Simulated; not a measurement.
# NdCH5O2, PBE: a self-consistent calculation at fixed positions

Program: an electronic-structure code (development build), plane waves with its own PAW datasets. The system is an isolated atom, molecule or cluster in a periodic box.

## Input

Lengths are in Å, energies in eV and positions fractional. Keys for the starting density, mixing and convergence are left out.

```yaml
crystal:
  lattice:
    - [14.118298, 0.0, 0.0]
    - [0.0, 13.683545, 0.0]
    - [0.0, 0.0, 14.55701]
  atoms:
    - { symbol: Nd, position: [0.506426538, 0.50602214, 0.526591964], spin: 3 }
    - { symbol: C, position: [0.469087506, 0.411234807, 0.382143596] }
    - { symbol: H, position: [0.423739343, 0.350500214, 0.395926908] }
    - { symbol: H, position: [0.430768275, 0.456141302, 0.329469124] }
    - { symbol: H, position: [0.536341309, 0.385882566, 0.348350075] }
    - { symbol: O, position: [0.660292941, 0.466521257, 0.624343272] }
    - { symbol: H, position: [0.650355735, 0.416441725, 0.670530876] }
    - { symbol: O, position: [0.392800863, 0.649499786, 0.577454846] }
    - { symbol: H, position: [0.339707059, 0.629871421, 0.618919076] }
kpoints:
  mp_grid: { grid: [1, 1, 1], shift: [0.0, 0.0, 0.0] }
magnetization:
  spin_polarized: true
scf:
  occupations: { method: fermi_dirac }
hamiltonian:
  pseudopotentials: { kind: paw }
  xc: pbe
total_charge: 1
basis:
  ecutwfc: 420
```

## Result

- Free energy: -8789.3053 eV per cell, -976.5895 eV per atom (its zero depends on the PAW datasets)
- Energy extrapolated to zero smearing: -8789.2365 eV per cell
- Valence electrons: 34
- k-points at the start of the run: 1
- Spin: collinear
- Total spin moment of the cell: about 2.0 μB

Electrons near each atom are the smooth valence density's integral over a sphere (radii in Å: Nd 1.40, C 1.06, H 0.66, O 0.95). The spheres may overlap, only waves up to 11 Å⁻¹ are summed, and the values aren't ionic charges. The spin moments are the program's own, from other spheres that don't overlap.

| Atom | Electrons | Spin moment, μB |
|---|---|---|
| Nd 1 | 11.34 | 3.21 |
| C 2 | 4.29 | -0.08 |
| H 3 | 0.88 | 0.00 |
| H 4 | 0.82 | 0.00 |
| H 5 | 0.81 | 0.00 |
| O 6 | 5.63 | -0.15 |
| H 7 | 1.04 | 0.00 |
| O 8 | 5.60 | -0.16 |
| H 9 | 0.97 | 0.00 |

Long-wave Fourier components of the smooth valence density, as its integral over the cell times exp(-iG·r), in electrons:

| h k l | d, Å | Re | Im |
|---|---|---|---|
| 0 0 1 | 14.557 | -27.8 | 5.74 |
| 1 0 0 | 14.118 | -27.9 | 0.49 |
| 0 1 0 | 13.684 | -28.9 | 0.68 |
| 1 0 1 | 10.135 | 20.3 | -2.33 |
| 1 0 -1 | 10.135 | 26.4 | 3.04 |
| 0 1 1 | 9.970 | 19.6 | -6.50 |
| 0 1 -1 | 9.970 | 27.8 | 3.38 |
| 1 1 0 | 9.826 | 28.1 | -2.58 |
| 1 -1 0 | 9.826 | 19.6 | -2.06 |
| 1 1 1 | 8.144 | -16.1 | 7.72 |
| 1 1 -1 | 8.144 | -30.8 | -3.20 |
| 1 -1 1 | 8.144 | -16.8 | -0.62 |
| 1 -1 -1 | 8.144 | -16.3 | 1.08 |
| 0 0 2 | 7.279 | 13.7 | -9.80 |

This state isn't known to be the ground state.
